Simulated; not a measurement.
# Be3Tb, PBE: a self-consistent calculation at fixed positions

Program: an electronic-structure code (development build), plane waves with its own PAW datasets. The cell is a known structure type with other elements put in, at an estimated volume. It was generated, and needn't be a real material.

## Input

Lengths are in Å, energies in eV and positions fractional. Keys for the starting density, mixing and convergence are left out.

```yaml
crystal:
  lattice:
    - [3.584849, 0.0, 0.0]
    - [0.0, 3.584849, 0.0]
    - [0.0, 0.0, 3.584849]
  atoms:
    - { symbol: Be, position: [0.0, 0.5, 0.5] }
    - { symbol: Be, position: [0.5, 0.0, 0.5] }
    - { symbol: Be, position: [0.5, 0.5, 0.0] }
    - { symbol: Tb, position: [0.0, 0.0, 0.0] }
kpoints:
  mp_grid: { grid: [5, 5, 5], shift: [0.5, 0.5, 0.5] }
magnetization:
  spin_polarized: false
scf:
  occupations: { method: methfessel_paxton, width: 0.0322 }
  lower_state_search: "off"
hamiltonian:
  pseudopotentials: { kind: paw }
  xc: pbe
basis:
  ecutwfc: 420
```

## Result

- Free energy: -10213.1747 eV per cell, -2553.2937 eV per atom (its zero depends on the PAW datasets)
- Energy extrapolated to zero smearing: -10213.1746 eV per cell
- Valence electrons: 25
- k-points at the start of the run: 10
- Spin: not polarised

Electrons near each atom are the smooth valence density's integral over a sphere (radii in Å: Be 1.31, Tb 1.40). The spheres may overlap, only waves up to 11 Å⁻¹ are summed, and the values aren't ionic charges.

| Atom | Electrons |
|---|---|
| Be 1 | 2.08 |
| Be 2 | 2.08 |
| Be 3 | 2.08 |
| Tb 4 | 17.47 |

Long-wave Fourier components of the smooth valence density, as its integral over the cell times exp(-iG·r), in electrons:

| h k l | d, Å | Re | Im |
|---|---|---|---|
| 0 0 1 | 3.585 | 12.4 | 0.00 |
| 0 1 0 | 3.585 | 12.4 | 0.00 |
| 1 0 0 | 3.585 | 12.4 | 0.00 |
| 0 1 1 | 2.535 | 9.65 | 0.00 |
| 0 1 -1 | 2.535 | 9.65 | 0.00 |
| 1 0 1 | 2.535 | 9.65 | 0.00 |
| 1 0 -1 | 2.535 | 9.65 | 0.00 |
| 1 1 0 | 2.535 | 9.65 | 0.00 |
| 1 -1 0 | 2.535 | 9.65 | 0.00 |
| 1 1 1 | 2.070 | 8.05 | 0.00 |
| 1 1 -1 | 2.070 | 8.05 | 0.00 |
| 1 -1 1 | 2.070 | 8.05 | 0.00 |
| 1 -1 -1 | 2.070 | 8.05 | 0.00 |
| 0 0 2 | 1.792 | 6.41 | 0.00 |

This state isn't known to be the ground state.
